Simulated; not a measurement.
# TiO2, PBE +U: a self-consistent calculation at fixed positions

Program: an electronic-structure code (development build), plane waves with its own PAW datasets. The cell is a known structure type with other elements put in, then strained and with its atoms displaced. It was generated, and needn't be a real material.

## Input

Lengths are in Å, energies in eV and positions fractional. Keys for the starting density, mixing and convergence are left out.

```yaml
crystal:
  lattice:
    - [0.017042, 2.397573, 2.428161]
    - [2.432376, -0.007914, 2.453117]
    - [2.421006, 2.41116, 0.003455]
  atoms:
    - { symbol: Ti, position: [0.965988, 0.036746, 0.046118] }
    - { symbol: O, position: [0.26051, 0.302202, 0.216358] }
    - { symbol: O, position: [0.815856, 0.684923, 0.742325] }
kpoints:
  mp_grid: { grid: [6, 6, 6], shift: [0.5, 0.0, 0.0] }
magnetization:
  spin_polarized: true
scf:
  occupations: { method: fermi_dirac, width: 0.0296 }
hamiltonian:
  pseudopotentials: { kind: paw }
  xc: pbe
  hubbard:
    projectors: all-electron-ortho-atomic
    sites:
      - { species: Ti, l: d, u_eff: 3.72 }
      - { species: O, l: p, u_eff: 2.73 }
    double_counting: amf
basis:
  ecutwfc: 420
```

## Result

- Free energy: -3637.3682 eV per cell, -1212.4561 eV per atom (its zero depends on the PAW datasets)
- Energy extrapolated to zero smearing: -3637.3682 eV per cell
- Valence electrons: 24
- k-points at the start of the run: 108
- Spin: collinear, with every site's spin moment under 0.01 μB

Electrons near each atom are the smooth valence density's integral over a sphere (radii in Å: Ti 1.40, O 0.95). The spheres may overlap, only waves up to 11 Å⁻¹ are summed, and the values aren't ionic charges.

| Atom | Electrons |
|---|---|
| Ti 1 | 11.71 |
| O 2 | 5.76 |
| O 3 | 5.78 |

Long-wave Fourier components of the smooth valence density, as its integral over the cell times exp(-iG·r), in electrons:

| h k l | d, Å | Re | Im |
|---|---|---|---|
| 0 1 0 | 2.813 | 3.53 | -1.67 |
| 1 1 1 | 2.801 | 7.46 | -2.11 |
| 0 0 1 | 2.796 | 7.20 | -1.83 |
| 1 0 0 | 2.775 | 8.02 | 1.06 |
| 1 1 0 | 2.439 | -1.42 | 1.41 |
| 0 1 1 | 2.418 | -2.06 | -4.27 |
| 1 0 1 | 2.408 | -1.42 | 0.36 |
| 1 2 1 | 1.727 | 7.60 | -2.09 |
| 0 1 -1 | 1.721 | 8.11 | -0.14 |
| 1 1 2 | 1.708 | 7.91 | -1.87 |
| 1 0 -1 | 1.707 | 7.75 | 0.15 |
| 2 1 1 | 1.706 | 8.30 | -1.80 |
| 1 -1 0 | 1.704 | 7.29 | 0.49 |
| 1 2 0 | 1.476 | 4.57 | -0.96 |

This state isn't known to be the ground state.
